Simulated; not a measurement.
# Be6Si6Al3, r2SCAN: a self-consistent calculation at fixed positions

Program: an electronic-structure code (development build), plane waves with its own PAW datasets. The cell is a slab in vacuum. It was generated, and needn't be a real material.

## Input

Lengths are in Å, energies in eV and positions fractional. Keys for the starting density, mixing and convergence are left out.

```yaml
crystal:
  lattice:
    - [4.680225, 0.0, 0.0]
    - [0.895234, 4.575932, 0.0]
    - [0.0, 0.0, 17.121627]
  atoms:
    - { symbol: Be, position: [0.871343, 0.556678, 0.064727] }
    - { symbol: Be, position: [0.224084, 0.207954, 0.225158] }
    - { symbol: Be, position: [0.510814, 0.023165, 0.381178] }
    - { symbol: Be, position: [0.407278, 0.201704, 0.069087] }
    - { symbol: Be, position: [0.77531, 0.779869, 0.243138] }
    - { symbol: Be, position: [0.082305, 0.513896, 0.382765] }
    - { symbol: Si, position: [0.892766, 0.031749, 0.131672] }
    - { symbol: Si, position: [0.254842, 0.67318, 0.291932] }
    - { symbol: Si, position: [0.628968, 0.444264, 0.443216] }
    - { symbol: Si, position: [0.389078, 0.614886, 0.025059] }
    - { symbol: Si, position: [0.618735, 0.370175, 0.173272] }
    - { symbol: Si, position: [0.933284, 0.959246, 0.347794] }
    - { symbol: Al, position: [0.304885, 0.692028, 0.162876] }
    - { symbol: Al, position: [0.61091, 0.289004, 0.319086] }
    - { symbol: Al, position: [0.969087, 0.049205, 0.468491] }
kpoints:
  mp_grid: { grid: [4, 4, 1], shift: [0.5, 0.5, 0.0] }
magnetization:
  spin_polarized: false
scf:
  occupations: { method: fermi_dirac, width: 0.0118 }
  lower_state_search: "off"
hamiltonian:
  pseudopotentials: { kind: paw }
  xc: r2scan
basis:
  ecutwfc: 500
```

## Result

- Free energy: -5993.1681 eV per cell, -399.5445 eV per atom (its zero depends on the PAW datasets)
- Energy extrapolated to zero smearing: -5993.1658 eV per cell
- Valence electrons: 45
- k-points at the start of the run: 8
- Spin: not polarised

Electrons near each atom are the smooth valence density's integral over a sphere (radii in Å: Be 1.31, Si 1.40, Al 1.40). The spheres may overlap, only waves up to 11 Å⁻¹ are summed, and the values aren't ionic charges.

| Atom | Electrons |
|---|---|
| Be 1 | 1.63 |
| Be 2 | 1.83 |
| Be 3 | 2.37 |
| Be 4 | 1.87 |
| Be 5 | 2.01 |
| Be 6 | 2.18 |
| Si 7 | 3.88 |
| Si 8 | 4.28 |
| Si 9 | 3.45 |
| Si 10 | 3.34 |
| Si 11 | 4.38 |
| Si 12 | 4.60 |
| Al 13 | 3.13 |
| Al 14 | 3.37 |
| Al 15 | 2.32 |

Long-wave Fourier components of the smooth valence density, as its integral over the cell times exp(-iG·r), in electrons:

| h k l | d, Å | Re | Im |
|---|---|---|---|
| 0 0 1 | 17.122 | -0.09 | -28.6 |
| 0 0 2 | 8.561 | -1.79 | 0.84 |
| 0 0 3 | 5.707 | 1.07 | -6.85 |
| 1 0 0 | 4.593 | -1.56 | 1.48 |
| 0 1 0 | 4.576 | -1.82 | -0.06 |
| 1 0 1 | 4.436 | -1.30 | -1.83 |
| 1 0 -1 | 4.436 | -2.99 | -2.63 |
| 0 1 1 | 4.421 | -1.83 | 1.54 |
| 0 1 -1 | 4.421 | -1.95 | 1.08 |
| 0 0 4 | 4.280 | -2.21 | -0.18 |
| 1 0 2 | 4.047 | -1.14 | 1.92 |
| 1 0 -2 | 4.047 | -0.64 | -0.37 |
| 0 1 2 | 4.036 | -2.11 | 0.18 |
| 0 1 -2 | 4.036 | -0.96 | -1.60 |

This state isn't known to be the ground state.
